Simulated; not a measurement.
# BiZnLu2, a composed functional: a self-consistent calculation at fixed positions

Program: an electronic-structure code (development build), plane waves with its own PAW datasets. The cell is a known structure type with other elements put in, at an estimated volume. It was generated, and needn't be a real material.

## Input

Lengths are in Å, energies in eV and positions fractional. Keys for the starting density, mixing and convergence are left out.

```yaml
crystal:
  lattice:
    - [4.007086, 0.0, 0.0]
    - [-2.003543, 3.470242, 0.0]
    - [-2.003543, 1.156744, 7.213116]
  atoms:
    - { symbol: Bi, position: [0.5, 0.5, 0.5] }
    - { symbol: Zn, position: [0.0, 0.0, 0.0] }
    - { symbol: Lu, position: [0.23852, 0.76148, 0.71556] }
    - { symbol: Lu, position: [0.76148, 0.23852, 0.28444] }
kpoints:
  mp_grid: { grid: [5, 5, 3], shift: [0.5, 0.5, 0.5] }
magnetization:
  spin_polarized: false
scf:
  occupations: { method: fermi_dirac, width: 0.0331 }
  lower_state_search: "off"
hamiltonian:
  pseudopotentials: { kind: paw }
  xc: { exchange: { b88: 0.54, rpbe: 0.46 }, correlation: pbesol }
basis:
  ecutwfc: 420
```

## Result

- Free energy: -45317.8707 eV per cell, -11329.4677 eV per atom (its zero depends on the PAW datasets)
- Energy extrapolated to zero smearing: -45317.8652 eV per cell
- Valence electrons: 77
- k-points at the start of the run: 24
- Spin: not polarised

Electrons near each atom are the smooth valence density's integral over a sphere (radii in Å: Bi 1.40, Zn 1.40, Lu 1.40). The spheres may overlap, only waves up to 11 Å⁻¹ are summed, and the values aren't ionic charges.

| Atom | Electrons |
|---|---|
| Bi 1 | 13.48 |
| Zn 2 | 11.11 |
| Lu 3 | 22.98 |
| Lu 4 | 22.98 |

Long-wave Fourier components of the smooth valence density, as its integral over the cell times exp(-iG·r), in electrons:

| h k l | d, Å | Re | Im |
|---|---|---|---|
| 0 0 1 | 7.213 | -12.0 | 0.00 |
| 0 0 2 | 3.607 | -15.5 | 0.00 |
| 1 0 0 | 3.426 | 2.65 | 0.00 |
| 1 -1 -1 | 3.426 | 2.64 | 0.00 |
| 0 1 0 | 3.426 | 2.65 | 0.00 |
| 1 0 -1 | 3.304 | -18.1 | 0.00 |
| 1 -1 0 | 3.304 | -18.1 | 0.00 |
| 0 1 1 | 3.304 | -18.1 | 0.00 |
| 1 0 1 | 2.921 | 48.3 | 0.00 |
| 1 -1 -2 | 2.921 | 48.3 | 0.00 |
| 0 1 -1 | 2.921 | 48.3 | 0.00 |
| 1 0 -2 | 2.707 | 12.3 | 0.00 |
| 0 1 2 | 2.707 | 12.3 | 0.00 |
| 1 -1 1 | 2.707 | 12.3 | 0.00 |

This state isn't known to be the ground state.
